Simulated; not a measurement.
# La2Te4Re2O2, PBE: a self-consistent calculation at fixed positions

Program: an electronic-structure code (development build), plane waves with its own PAW datasets. The cell is a known structure type with other elements put in, then strained and with its atoms displaced. It was generated, and needn't be a real material.

## Input

Lengths are in Å, energies in eV and positions fractional. Keys for the starting density, mixing and convergence are left out.

```yaml
crystal:
  lattice:
    - [-0.003171, 3.970381, -0.00354]
    - [5.990561, -1.989969, 0.003291]
    - [0.02668, 0.007662, -8.618157]
  atoms:
    - { symbol: La, position: [0.233096, 0.462802, 0.800873] }
    - { symbol: La, position: [0.778583, 0.540678, 0.194527] }
    - { symbol: Te, position: [0.957508, 0.908356, 0.800347] }
    - { symbol: Te, position: [0.056121, 0.104381, 0.192324] }
    - { symbol: Te, position: [0.652326, 0.274975, 0.528298] }
    - { symbol: Te, position: [0.350576, 0.717872, 0.46651] }
    - { symbol: Re, position: [0.507937, 0.995937, 0.999378] }
    - { symbol: Re, position: [0.010401, 0.001024, 0.506669] }
    - { symbol: O, position: [0.676785, 0.32168, 0.944549] }
    - { symbol: O, position: [0.312685, 0.666699, 0.053478] }
kpoints:
  mp_grid: { grid: [5, 3, 2], shift: [0.0, 0.5, 0.5] }
magnetization:
  spin_polarized: false
scf:
  occupations: { method: methfessel_paxton, width: 0.2162 }
  lower_state_search: "off"
hamiltonian:
  pseudopotentials: { kind: paw }
  xc: pbe
basis:
  ecutwfc: 420
```

## Result

- Free energy: -63296.1186 eV per cell, -6329.6119 eV per atom (its zero depends on the PAW datasets)
- Energy extrapolated to zero smearing: -63296.1119 eV per cell
- Valence electrons: 128
- k-points at the start of the run: 15
- Spin: not polarised

Electrons near each atom are the smooth valence density's integral over a sphere (radii in Å: La 1.40, Te 1.40, Re 1.40, O 0.95). The spheres may overlap, only waves up to 11 Å⁻¹ are summed, and the values aren't ionic charges.

| Atom | Electrons |
|---|---|
| La 1 | 8.25 |
| La 2 | 8.27 |
| Te 3 | 14.40 |
| Te 4 | 14.35 |
| Te 5 | 14.38 |
| Te 6 | 14.35 |
| Re 7 | 13.89 |
| Re 8 | 13.93 |
| O 9 | 5.70 |
| O 10 | 5.71 |

Long-wave Fourier components of the smooth valence density, as its integral over the cell times exp(-iG·r), in electrons:

| h k l | d, Å | Re | Im |
|---|---|---|---|
| 0 0 1 | 8.618 | -2.13 | 0.54 |
| 0 1 0 | 5.989 | 21.8 | -0.79 |
| 0 1 1 | 4.925 | -0.54 | 1.34 |
| 0 1 -1 | 4.912 | 4.53 | -1.54 |
| 0 0 2 | 4.309 | 23.6 | -1.19 |
| 1 -1 0 | 3.771 | 0.84 | 0.60 |
| 1 0 0 | 3.767 | 5.73 | -1.16 |
| 0 1 2 | 3.502 | -2.49 | -1.06 |
| 0 1 -2 | 3.493 | 14.9 | 0.90 |
| 1 -1 1 | 3.455 | -0.84 | 1.72 |
| 1 0 1 | 3.455 | -6.40 | 1.03 |
| 1 -1 -1 | 3.453 | -5.20 | 0.02 |
| 1 0 -1 | 3.448 | -0.39 | -0.06 |
| 0 2 0 | 2.994 | 7.39 | -1.49 |

This state isn't known to be the ground state.
